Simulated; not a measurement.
# PrBi, RPBE: a self-consistent calculation at fixed positions

Program: an electronic-structure code (development build), plane waves with its own PAW datasets. The cell is strained, with displaced atoms. It was generated, and needn't be a real material.

## Input

Lengths are in Å, energies in eV and positions fractional. Keys for the starting density, mixing and convergence are left out.

```yaml
crystal:
  lattice:
    - [0.044189, 3.168303, 3.171339]
    - [3.260254, -0.033668, 3.249196]
    - [3.219617, 3.205524, 0.006968]
  atoms:
    - { symbol: Pr, position: [0.966189, 0.993738, 0.056961] }
    - { symbol: Bi, position: [0.478824, 0.488736, 0.488092] }
kpoints:
  mp_grid: { grid: [5, 5, 5], shift: [0.0, 0.5, 0.5] }
magnetization:
  spin_polarized: false
scf:
  occupations: { method: fermi_dirac }
  lower_state_search: "off"
hamiltonian:
  pseudopotentials: { kind: paw }
  xc: rpbe
basis:
  ecutwfc: 420
```

## Result

- Free energy: -19357.5853 eV per cell, -9678.7927 eV per atom (its zero depends on the PAW datasets)
- Energy extrapolated to zero smearing: -19357.3324 eV per cell
- Valence electrons: 28
- k-points at the start of the run: 63
- Spin: not polarised

Electrons near each atom are the smooth valence density's integral over a sphere (radii in Å: Pr 1.40, Bi 1.40). The spheres may overlap, only waves up to 11 Å⁻¹ are summed, and the values aren't ionic charges.

| Atom | Electrons |
|---|---|
| Pr 1 | 10.43 |
| Bi 2 | 13.09 |

Long-wave Fourier components of the smooth valence density, as its integral over the cell times exp(-iG·r), in electrons:

| h k l | d, Å | Re | Im |
|---|---|---|---|
| 0 1 0 | 3.764 | -2.50 | -0.41 |
| 1 1 1 | 3.712 | -2.17 | -3.46 |
| 0 0 1 | 3.702 | -2.94 | -3.27 |
| 1 0 0 | 3.644 | -2.57 | 0.23 |
| 0 1 1 | 3.217 | 14.2 | -0.67 |
| 1 1 0 | 3.205 | 14.2 | 3.24 |
| 1 0 1 | 3.203 | 14.3 | 0.88 |
| 1 2 1 | 2.301 | 8.70 | 1.64 |
| 0 1 -1 | 2.291 | 8.70 | 1.34 |
| 1 1 2 | 2.272 | 8.13 | 0.32 |
| 1 -1 0 | 2.268 | 8.72 | 0.92 |
| 1 0 -1 | 2.241 | 8.08 | 2.11 |
| 2 1 1 | 2.241 | 8.15 | 2.46 |
| 1 2 0 | 1.959 | -1.72 | -0.45 |

This state isn't known to be the ground state.
